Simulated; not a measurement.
# Ba3P2O8, a composed functional: a self-consistent calculation at fixed positions

Program: an electronic-structure code (development build), plane waves with its own PAW datasets. The cell matches entry 1529460 of the Crystallography Open Database, at 1.024 times its volume per atom.

## Input

Lengths are in Å, energies in eV and positions fractional. Keys for the starting density, mixing and convergence are left out.

```yaml
crystal:
  lattice:
    - [5.64659, 0.0, 0.0]
    - [-2.823295, 4.890093, 0.0]
    - [-2.823295, 1.630031, 7.051741]
  atoms:
    - { symbol: Ba, position: [0.0, 0.0, 0.0] }
    - { symbol: Ba, position: [0.2092, 0.7908, 0.6276] }
    - { symbol: Ba, position: [0.7908, 0.2092, 0.3724] }
    - { symbol: P, position: [0.4058, 0.5942, 0.2174] }
    - { symbol: P, position: [0.5942, 0.4058, 0.7826] }
    - { symbol: O, position: [0.33468, 0.66532, 0.00404] }
    - { symbol: O, position: [0.66532, 0.33468, 0.99596] }
    - { symbol: O, position: [0.28852, 0.71148, 0.30494] }
    - { symbol: O, position: [0.28852, 0.2721, 0.30494] }
    - { symbol: O, position: [0.7279, 0.71148, 0.30494] }
    - { symbol: O, position: [0.71148, 0.28852, 0.69506] }
    - { symbol: O, position: [0.2721, 0.28852, 0.69506] }
    - { symbol: O, position: [0.71148, 0.7279, 0.69506] }
kpoints:
  mp_grid: { grid: [4, 4, 3], shift: [0.5, 0.5, 0.0] }
magnetization:
  spin_polarized: false
scf:
  occupations: { method: fermi_dirac }
  lower_state_search: "off"
hamiltonian:
  pseudopotentials: { kind: paw }
  xc: { exchange: { rpbe: 0.59, pbe: 0.41 }, correlation: lda }
basis:
  ecutwfc: 420
```

## Result

- Free energy: -24232.0027 eV per cell, -1864.0002 eV per atom (its zero depends on the PAW datasets)
- Energy extrapolated to zero smearing: -24232.0027 eV per cell
- Valence electrons: 88
- k-points at the start of the run: 16
- Spin: not polarised

Electrons near each atom are the smooth valence density's integral over a sphere (radii in Å: Ba 1.40, P 1.39, O 0.95). The spheres may overlap, only waves up to 11 Å⁻¹ are summed, and the values aren't ionic charges.

| Atom | Electrons |
|---|---|
| Ba 1 | 7.36 |
| Ba 2 | 7.38 |
| Ba 3 | 7.38 |
| P 4 | 9.73 |
| P 5 | 9.73 |
| O 6 | 5.95 |
| O 7 | 5.95 |
| O 8 | 5.92 |
| O 9 | 5.92 |
| O 10 | 5.92 |
| O 11 | 5.92 |
| O 12 | 5.92 |
| O 13 | 5.92 |

Long-wave Fourier components of the smooth valence density, as its integral over the cell times exp(-iG·r), in electrons:

| h k l | d, Å | Re | Im |
|---|---|---|---|
| 0 0 1 | 7.052 | -1.72 | 0.00 |
| 1 0 0 | 4.764 | -8.05 | 0.00 |
| 1 -1 -1 | 4.764 | -8.05 | 0.00 |
| 0 1 0 | 4.764 | -8.05 | 0.00 |
| 1 0 -1 | 4.439 | 4.57 | 0.00 |
| 0 1 1 | 4.439 | 4.57 | 0.00 |
| 1 -1 0 | 4.439 | 4.57 | 0.00 |
| 1 -1 -2 | 3.591 | -5.91 | 0.00 |
| 0 1 -1 | 3.591 | -5.91 | 0.00 |
| 1 0 1 | 3.591 | -5.91 | 0.00 |
| 0 0 2 | 3.526 | -12.8 | 0.00 |
| 1 0 -2 | 3.200 | 8.99 | 0.00 |
| 0 1 2 | 3.200 | 8.99 | 0.00 |
| 1 -1 1 | 3.200 | 8.99 | 0.00 |

This state isn't known to be the ground state.
